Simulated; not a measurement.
# B4Ir4Eu2, a composed functional: a self-consistent calculation at fixed positions

Program: an electronic-structure code (development build), plane waves with its own PAW datasets. The cell is a known structure type with other elements put in, at an estimated volume. It was generated, and needn't be a real material.

## Input

Lengths are in Å, energies in eV and positions fractional. Keys for the starting density, mixing and convergence are left out.

```yaml
crystal:
  lattice:
    - [0.0, 4.749723, 3.015461]
    - [0.0, -4.749723, 3.015461]
    - [5.503974, 0.0, -3.015461]
  atoms:
    - { symbol: B, position: [0.3202, 0.6798, 0.0] }
    - { symbol: B, position: [0.6798, 0.3202, 0.0] }
    - { symbol: B, position: [0.4298, 0.5702, 0.5] }
    - { symbol: B, position: [0.0702, 0.9298, 0.5] }
    - { symbol: Ir, position: [0.371, 0.371, 0.742] }
    - { symbol: Ir, position: [0.629, 0.629, 0.258] }
    - { symbol: Ir, position: [0.379, 0.879, 0.758] }
    - { symbol: Ir, position: [0.121, 0.621, 0.242] }
    - { symbol: Eu, position: [0.0, 0.0, 0.0] }
    - { symbol: Eu, position: [0.75, 0.25, 0.5] }
kpoints:
  mp_grid: { grid: [4, 4, 3], shift: [0.0, 0.0, 0.5] }
magnetization:
  spin_polarized: false
scf:
  occupations: { method: fermi_dirac }
  lower_state_search: "off"
hamiltonian:
  pseudopotentials: { kind: paw }
  xc:
    exchange: { pbe: { weight: 1.0, kappa: 1.0, mu: 0.2085 } }
    correlation: lda
basis:
  ecutwfc: 420
```

## Result

- Free energy: -66345.6724 eV per cell, -6634.5672 eV per atom (its zero depends on the PAW datasets)
- Energy extrapolated to zero smearing: -66345.1951 eV per cell
- Valence electrons: 114
- k-points at the start of the run: 17
- Spin: not polarised

Electrons near each atom are the smooth valence density's integral over a sphere (radii in Å: B 1.15, Ir 1.40, Eu 1.40). The spheres may overlap, only waves up to 11 Å⁻¹ are summed, and the values aren't ionic charges.

| Atom | Electrons |
|---|---|
| B 1 | 3.04 |
| B 2 | 3.04 |
| B 3 | 3.04 |
| B 4 | 3.04 |
| Ir 5 | 16.31 |
| Ir 6 | 16.31 |
| Ir 7 | 16.31 |
| Ir 8 | 16.31 |
| Eu 9 | 14.75 |
| Eu 10 | 14.75 |

Long-wave Fourier components of the smooth valence density, as its integral over the cell times exp(-iG·r), in electrons:

| h k l | d, Å | Re | Im |
|---|---|---|---|
| 0 1 0 | 4.621 | -7.47 | 7.47 |
| 0 1 -1 | 4.621 | -7.47 | -7.47 |
| 1 0 0 | 4.621 | -7.47 | -7.47 |
| 1 0 -1 | 4.621 | -7.47 | 7.47 |
| 1 -1 1 | 3.596 | 15.2 | 0.00 |
| 1 -1 -1 | 3.596 | 15.2 | 0.00 |
| 0 1 1 | 2.977 | 23.5 | 23.5 |
| 0 1 -2 | 2.977 | 23.5 | -23.5 |
| 1 0 1 | 2.977 | 23.5 | -23.5 |
| 1 0 -2 | 2.977 | 23.5 | 23.5 |
| 0 0 2 | 2.752 | -13.3 | 0.00 |
| 1 -2 0 | 2.717 | -1.36 | 1.36 |
| 1 -2 1 | 2.717 | -1.36 | -1.36 |
| 2 -1 0 | 2.717 | -1.36 | 1.36 |

A later search on this cell and these settings reached a state 9.3 meV per atom lower, so the state above isn't the ground state.
